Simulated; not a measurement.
# Sr2H2I2, a composed functional: a self-consistent calculation at fixed positions

Program: an electronic-structure code (development build), plane waves with its own PAW datasets. The cell is strained, with displaced atoms. It was generated, and needn't be a real material.

## Input

Lengths are in Å, energies in eV and positions fractional. Keys for the starting density, mixing and convergence are left out.

```yaml
crystal:
  lattice:
    - [4.362129, -0.041987, -0.010754]
    - [-0.041987, 4.393717, -0.017973]
    - [-0.020789, -0.034746, 8.506284]
  atoms:
    - { symbol: Sr, position: [0.99749, 0.51974, 0.189768] }
    - { symbol: Sr, position: [0.473326, 0.016227, 0.79421] }
    - { symbol: H, position: [0.056808, 0.028021, 0.966491] }
    - { symbol: H, position: [0.499286, 0.485342, 0.996325] }
    - { symbol: I, position: [0.981959, 0.439471, 0.696787] }
    - { symbol: I, position: [0.504101, 0.952291, 0.282435] }
kpoints:
  mp_grid: { grid: [4, 4, 2], shift: [0.5, 0.5, 0.0] }
magnetization:
  spin_polarized: false
scf:
  occupations: { method: fermi_dirac }
  lower_state_search: "off"
hamiltonian:
  pseudopotentials: { kind: paw }
  xc: { exchange: r2scan, correlation: pbe }
basis:
  ecutwfc: 500
```

## Result

- Free energy: -22203.4343 eV per cell, -3700.5724 eV per atom (its zero depends on the PAW datasets)
- Energy extrapolated to zero smearing: -22203.4343 eV per cell
- Valence electrons: 56
- k-points at the start of the run: 16
- Spin: not polarised

Electrons near each atom are the smooth valence density's integral over a sphere (radii in Å: Sr 1.40, H 0.66, I 1.40). The spheres may overlap, only waves up to 11 Å⁻¹ are summed, and the values aren't ionic charges.

| Atom | Electrons |
|---|---|
| Sr 1 | 8.00 |
| Sr 2 | 8.03 |
| H 3 | 0.63 |
| H 4 | 0.62 |
| I 5 | 15.23 |
| I 6 | 15.23 |

Long-wave Fourier components of the smooth valence density, as its integral over the cell times exp(-iG·r), in electrons:

| h k l | d, Å | Re | Im |
|---|---|---|---|
| 0 0 1 | 8.506 | -0.62 | 0.01 |
| 0 1 0 | 4.393 | 0.37 | -1.12 |
| 1 0 0 | 4.362 | -0.06 | 0.48 |
| 0 0 2 | 4.253 | -30.0 | -3.44 |
| 0 1 -1 | 3.916 | -8.47 | 11.6 |
| 0 1 1 | 3.890 | 10.0 | -10.3 |
| 1 0 -1 | 3.889 | -1.13 | -13.7 |
| 1 0 1 | 3.873 | -0.91 | 11.5 |
| 1 -1 0 | 3.125 | -27.8 | 3.93 |
| 0 1 -2 | 3.068 | 0.70 | -16.0 |
| 1 1 0 | 3.066 | -26.8 | -7.83 |
| 1 0 -2 | 3.053 | 0.65 | 15.1 |
| 0 1 2 | 3.043 | -5.10 | 15.8 |
| 1 0 2 | 3.037 | 3.05 | -16.6 |

This state isn't known to be the ground state.
